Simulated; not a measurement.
# Mn2Se4Cs4, r2SCAN +U: a self-consistent calculation at fixed positions

Program: an electronic-structure code (development build), plane waves with its own PAW datasets. The cell is strained, with displaced atoms. It was generated, and needn't be a real material.

## Input

Lengths are in Å, energies in eV and positions fractional. Keys for the starting density, mixing and convergence are left out.

```yaml
crystal:
  lattice:
    - [-0.006091, 0.011184, 6.739842]
    - [7.625108, -0.006011, -0.006916]
    - [3.809927, 7.206727, -3.361396]
  atoms:
    - { symbol: Mn, position: [0.246965, 0.997148, 0.002918] }
    - { symbol: Mn, position: [0.752823, 0.005518, 0.997362] }
    - { symbol: Se, position: [0.89942, 0.27752, 0.808784] }
    - { symbol: Se, position: [0.094626, 0.723039, 0.190062] }
    - { symbol: Se, position: [0.588568, 0.075994, 0.197926] }
    - { symbol: Se, position: [0.406195, 0.915457, 0.807917] }
    - { symbol: Cs, position: [0.145559, 0.197373, 0.297733] }
    - { symbol: Cs, position: [0.852825, 0.805144, 0.705669] }
    - { symbol: Cs, position: [0.357325, 0.487759, 0.716278] }
    - { symbol: Cs, position: [0.651117, 0.504691, 0.302984] }
kpoints:
  mp_grid: { grid: [3, 3, 3], shift: [0.5, 0.5, 0.5] }
magnetization:
  spin_polarized: true
scf:
  occupations: { method: fermi_dirac, width: 0.0547 }
hamiltonian:
  pseudopotentials: { kind: paw }
  xc: r2scan
  hubbard:
    projectors: all-electron-ortho-atomic
    sites: [{ species: Mn, l: d, u_eff: 6.27 }]
    double_counting: amf
basis:
  ecutwfc: 500
```

## Result

- Free energy: -52485.2036 eV per cell, -5248.5204 eV per atom (its zero depends on the PAW datasets)
- Energy extrapolated to zero smearing: -52485.2036 eV per cell
- Valence electrons: 130
- k-points at the start of the run: 14
- Spin: collinear
- Total spin moment of the cell: about 0.0 μB

Electrons near each atom are the smooth valence density's integral over a sphere (radii in Å: Mn 1.40, Se 1.40, Cs 1.40). The spheres may overlap, only waves up to 11 Å⁻¹ are summed, and the values aren't ionic charges. The spin moments are the program's own, from other spheres that don't overlap.

| Atom | Electrons | Spin moment, μB |
|---|---|---|
| Mn 1 | 13.96 | -0.79 |
| Mn 2 | 13.95 | 0.79 |
| Se 3 | 15.14 | 0.00 |
| Se 4 | 15.13 | 0.00 |
| Se 5 | 15.12 | 0.00 |
| Se 6 | 15.11 | 0.00 |
| Cs 7 | 6.70 | 0.00 |
| Cs 8 | 6.70 | 0.00 |
| Cs 9 | 6.70 | 0.00 |
| Cs 10 | 6.70 | 0.00 |

Long-wave Fourier components of the smooth valence density, as the integral over the cell of the density times exp(-iG·r), in electrons:

| h k l | d, Å | Re | Im |
|---|---|---|---|
| 0 0 1 | 7.215 | 40.8 | 0.10 |
| 0 1 0 | 6.746 | 39.0 | 0.13 |
| 0 1 1 | 6.737 | 38.6 | -0.14 |
| 1 0 0 | 6.114 | -0.15 | 0.29 |
| 1 0 -1 | 6.099 | 1.91 | -0.58 |
| 1 -1 -1 | 5.054 | 0.18 | 0.01 |
| 1 1 0 | 5.045 | -0.01 | -0.38 |
| 1 -1 0 | 4.147 | -29.3 | -0.31 |
| 1 1 1 | 4.138 | 28.8 | 1.63 |
| 1 -1 -2 | 4.133 | 30.5 | 0.00 |
| 1 1 -1 | 4.132 | -26.7 | -1.40 |
| 0 1 -1 | 4.071 | 27.4 | 1.03 |
| 0 1 2 | 4.065 | 28.7 | -0.70 |
| 1 0 1 | 3.921 | -0.36 | -0.83 |

This state isn't known to be the ground state.
